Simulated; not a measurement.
# Ni2O8Cr4, PBEsol: a self-consistent calculation at fixed positions

Program: an electronic-structure code (development build), plane waves with its own PAW datasets. The cell matches entry 1536758 of the Crystallography Open Database, at 1.004 times its volume per atom.

## Input

Lengths are in Å, energies in eV and positions fractional. Keys for the starting density, mixing and convergence are left out.

```yaml
crystal:
  lattice:
    - [-2.88354627, 2.88354627, 4.25523321]
    - [2.88354627, -2.88354627, 4.25523321]
    - [2.88354627, 2.88354627, -4.25523321]
  atoms:
    - { symbol: Ni, position: [0.0, 0.0, 0.0], spin: 2.0 }
    - { symbol: Ni, position: [0.75, 0.25, 0.5], spin: 2.0 }
    - { symbol: O, position: [0.631, 0.392, 0.239], spin: 0.0 }
    - { symbol: O, position: [0.142, 0.403, 0.261], spin: 0.0 }
    - { symbol: O, position: [0.153, 0.392, 0.761], spin: 0.0 }
    - { symbol: O, position: [0.142, 0.881, 0.739], spin: 0.0 }
    - { symbol: O, position: [0.119, 0.858, 0.261], spin: 0.0 }
    - { symbol: O, position: [0.608, 0.369, 0.761], spin: 0.0 }
    - { symbol: O, position: [0.597, 0.858, 0.739], spin: 0.0 }
    - { symbol: O, position: [0.608, 0.847, 0.239], spin: 0.0 }
    - { symbol: Cr, position: [0.875, 0.625, 0.25], spin: 3.0 }
    - { symbol: Cr, position: [0.375, 0.625, 0.25], spin: 3.0 }
    - { symbol: Cr, position: [0.375, 0.625, 0.75], spin: 3.0 }
    - { symbol: Cr, position: [0.375, 0.125, 0.75], spin: 3.0 }
kpoints:
  mp_grid: { grid: [4, 4, 5], shift: [0.5, 0.5, 0.0] }
magnetization:
  spin_polarized: true
scf:
  occupations: { method: fermi_dirac }
hamiltonian:
  pseudopotentials: { kind: paw }
  xc: pbesol
basis:
  ecutwfc: 420
```

## Result

- Free energy: -29495.4965 eV per cell, -2106.8212 eV per atom (its zero depends on the PAW datasets)
- Energy extrapolated to zero smearing: -29495.3824 eV per cell
- Valence electrons: 140
- k-points at the start of the run: 26
- Spin: collinear
- Total spin moment of the cell: about 8.0 μB

Electrons near each atom are the smooth valence density's integral over a sphere (radii in Å: Ni 1.38, O 0.95, Cr 1.40). The spheres may overlap, only waves up to 11 Å⁻¹ are summed, and the values aren't ionic charges. The spin moments are the program's own, from other spheres that don't overlap.

| Atom | Electrons | Spin moment, μB |
|---|---|---|
| Ni 1 | 17.98 | -1.23 |
| Ni 2 | 17.98 | -1.23 |
| O 3 | 5.72 | -0.06 |
| O 4 | 5.72 | -0.06 |
| O 5 | 5.72 | -0.06 |
| O 6 | 5.72 | -0.06 |
| O 7 | 5.72 | -0.06 |
| O 8 | 5.72 | -0.06 |
| O 9 | 5.72 | -0.06 |
| O 10 | 5.72 | -0.06 |
| Cr 11 | 14.13 | 2.28 |
| Cr 12 | 14.13 | 2.28 |
| Cr 13 | 14.13 | 2.28 |
| Cr 14 | 14.13 | 2.28 |

Long-wave Fourier components of the smooth valence density, as its integral over the cell times exp(-iG·r), in electrons:

| h k l | d, Å | Re | Im |
|---|---|---|---|
| 0 1 0 | 4.774 | -3.23 | 3.23 |
| 0 1 -1 | 4.774 | -3.23 | -3.23 |
| 1 0 0 | 4.774 | -3.23 | -3.23 |
| 1 0 -1 | 4.774 | -3.23 | 3.23 |
| 2 0 -1 | 2.944 | 27.3 | 0.00 |
| 0 2 -1 | 2.944 | 27.3 | 0.00 |
| 1 1 0 | 2.944 | 27.3 | 0.00 |
| 1 1 -2 | 2.944 | 27.3 | 0.00 |
| 1 -1 1 | 2.884 | 26.6 | 0.00 |
| 1 -1 -1 | 2.884 | 26.6 | 0.00 |
| 1 2 -2 | 2.546 | 21.3 | -21.3 |
| 1 2 -1 | 2.546 | 21.3 | 21.3 |
| 2 1 -2 | 2.546 | 21.3 | 21.3 |
| 2 1 -1 | 2.546 | 21.3 | -21.3 |

This state isn't known to be the ground state.
